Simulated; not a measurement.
# ScP, r2SCAN: a self-consistent calculation at fixed positions

Program: an electronic-structure code (development build), plane waves with its own PAW datasets. The cell is a known structure type with other elements put in, at an estimated volume. It was generated, and needn't be a real material.

## Input

Lengths are in Å, energies in eV and positions fractional. Keys for the starting density, mixing and convergence are left out.

```yaml
crystal:
  lattice:
    - [0.0, 2.658093, 2.658093]
    - [2.658093, 0.0, 2.658093]
    - [2.658093, 2.658093, 0.0]
  atoms:
    - { symbol: Sc, position: [0.0, 0.0, 0.0] }
    - { symbol: P, position: [0.5, 0.5, 0.5] }
kpoints:
  mp_grid: { grid: [6, 6, 6], shift: [0.0, 0.0, 0.0] }
magnetization:
  spin_polarized: false
scf:
  occupations: { method: fermi_dirac, width: 0.1318 }
  lower_state_search: "off"
hamiltonian:
  pseudopotentials: { kind: paw }
  xc: r2scan
basis:
  ecutwfc: 500
```

## Result

- Free energy: -2903.1658 eV per cell, -1451.5829 eV per atom (its zero depends on the PAW datasets)
- Energy extrapolated to zero smearing: -2903.1585 eV per cell
- Valence electrons: 16
- k-points at the start of the run: 16
- Spin: not polarised

Electrons near each atom are the smooth valence density's integral over a sphere (radii in Å: Sc 1.40, P 1.39). The spheres may overlap, only waves up to 11 Å⁻¹ are summed, and the values aren't ionic charges.

| Atom | Electrons |
|---|---|
| Sc 1 | 9.56 |
| P 2 | 4.72 |

Long-wave Fourier components of the smooth valence density, as its integral over the cell times exp(-iG·r), in electrons:

| h k l | d, Å | Re | Im |
|---|---|---|---|
| 0 0 1 | 3.069 | 4.45 | 0.00 |
| 0 1 0 | 3.069 | 4.45 | 0.00 |
| 1 0 0 | 3.069 | 4.45 | 0.00 |
| 1 1 1 | 3.069 | 4.45 | 0.00 |
| 0 1 1 | 2.658 | 6.97 | 0.00 |
| 1 0 1 | 2.658 | 6.97 | 0.00 |
| 1 1 0 | 2.658 | 6.97 | 0.00 |
| 0 1 -1 | 1.880 | 3.82 | 0.00 |
| 1 0 -1 | 1.880 | 3.82 | 0.00 |
| 1 1 2 | 1.880 | 3.82 | 0.00 |
| 1 2 1 | 1.880 | 3.82 | 0.00 |
| 1 -1 0 | 1.880 | 3.82 | 0.00 |
| 2 1 1 | 1.880 | 3.82 | 0.00 |
| 0 1 2 | 1.603 | 2.98 | 0.00 |

This state isn't known to be the ground state.
